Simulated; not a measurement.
# O6Sr2ReDy, PBE: a self-consistent calculation at fixed positions

Program: an electronic-structure code (development build), plane waves with its own PAW datasets. The cell is strained, with displaced atoms. It was generated, and needn't be a real material.

## Input

Lengths are in Å, energies in eV and positions fractional. Keys for the starting density, mixing and convergence are left out.

```yaml
crystal:
  lattice:
    - [0.050172, 3.919329, 3.884061]
    - [4.212571, -0.111124, 4.045356]
    - [4.150991, 4.019045, -0.049544]
  atoms:
    - { symbol: O, position: [0.738169, 0.249984, 0.250906] }
    - { symbol: O, position: [0.250898, 0.750919, 0.255459] }
    - { symbol: O, position: [0.242147, 0.746906, 0.76498] }
    - { symbol: O, position: [0.756504, 0.250627, 0.761194] }
    - { symbol: O, position: [0.242879, 0.24543, 0.761006] }
    - { symbol: O, position: [0.740228, 0.740213, 0.253356] }
    - { symbol: Sr, position: [0.246908, 0.260822, 0.237611] }
    - { symbol: Sr, position: [0.746767, 0.754618, 0.762563] }
    - { symbol: Re, position: [0.990244, 0.995189, 0.000789] }
    - { symbol: Dy, position: [0.480152, 0.50785, 0.509532] }
kpoints:
  mp_grid: { grid: [4, 4, 4], shift: [0.0, 0.0, 0.5] }
magnetization:
  spin_polarized: false
scf:
  occupations: { method: fermi_dirac }
  lower_state_search: "off"
hamiltonian:
  pseudopotentials: { kind: paw }
  xc: pbe
basis:
  ecutwfc: 420
```

## Result

- Free energy: -31971.3797 eV per cell, -3197.1380 eV per atom (its zero depends on the PAW datasets)
- Energy extrapolated to zero smearing: -31971.0564 eV per cell
- Valence electrons: 91
- k-points at the start of the run: 32
- Spin: not polarised

Electrons near each atom are the smooth valence density's integral over a sphere (radii in Å: O 0.95, Sr 1.40, Re 1.40, Dy 1.40). The spheres may overlap, only waves up to 11 Å⁻¹ are summed, and the values aren't ionic charges.

| Atom | Electrons |
|---|---|
| O 1 | 5.68 |
| O 2 | 5.76 |
| O 3 | 5.74 |
| O 4 | 5.75 |
| O 5 | 5.75 |
| O 6 | 5.76 |
| Sr 7 | 8.00 |
| Sr 8 | 8.00 |
| Re 9 | 14.11 |
| Dy 10 | 19.07 |

Long-wave Fourier components of the smooth valence density, as its integral over the cell times exp(-iG·r), in electrons:

| h k l | d, Å | Re | Im |
|---|---|---|---|
| 0 1 0 | 4.813 | -5.40 | 1.13 |
| 0 0 1 | 4.718 | -2.80 | 0.82 |
| 1 1 1 | 4.635 | -5.35 | 0.64 |
| 1 0 0 | 4.559 | -4.80 | -1.31 |
| 0 1 1 | 4.155 | 23.6 | -0.96 |
| 1 0 1 | 4.021 | 23.5 | 2.30 |
| 1 1 0 | 3.984 | 23.3 | 1.87 |
| 1 2 1 | 2.916 | 20.2 | -2.11 |
| 0 1 -1 | 2.907 | 20.2 | -0.70 |
| 1 -1 0 | 2.892 | 19.9 | 2.75 |
| 1 1 2 | 2.887 | 20.0 | 1.30 |
| 1 0 -1 | 2.837 | 19.5 | 1.35 |
| 2 1 1 | 2.759 | 18.9 | 3.37 |
| 0 2 1 | 2.522 | -5.35 | 2.15 |

This state isn't known to be the ground state.
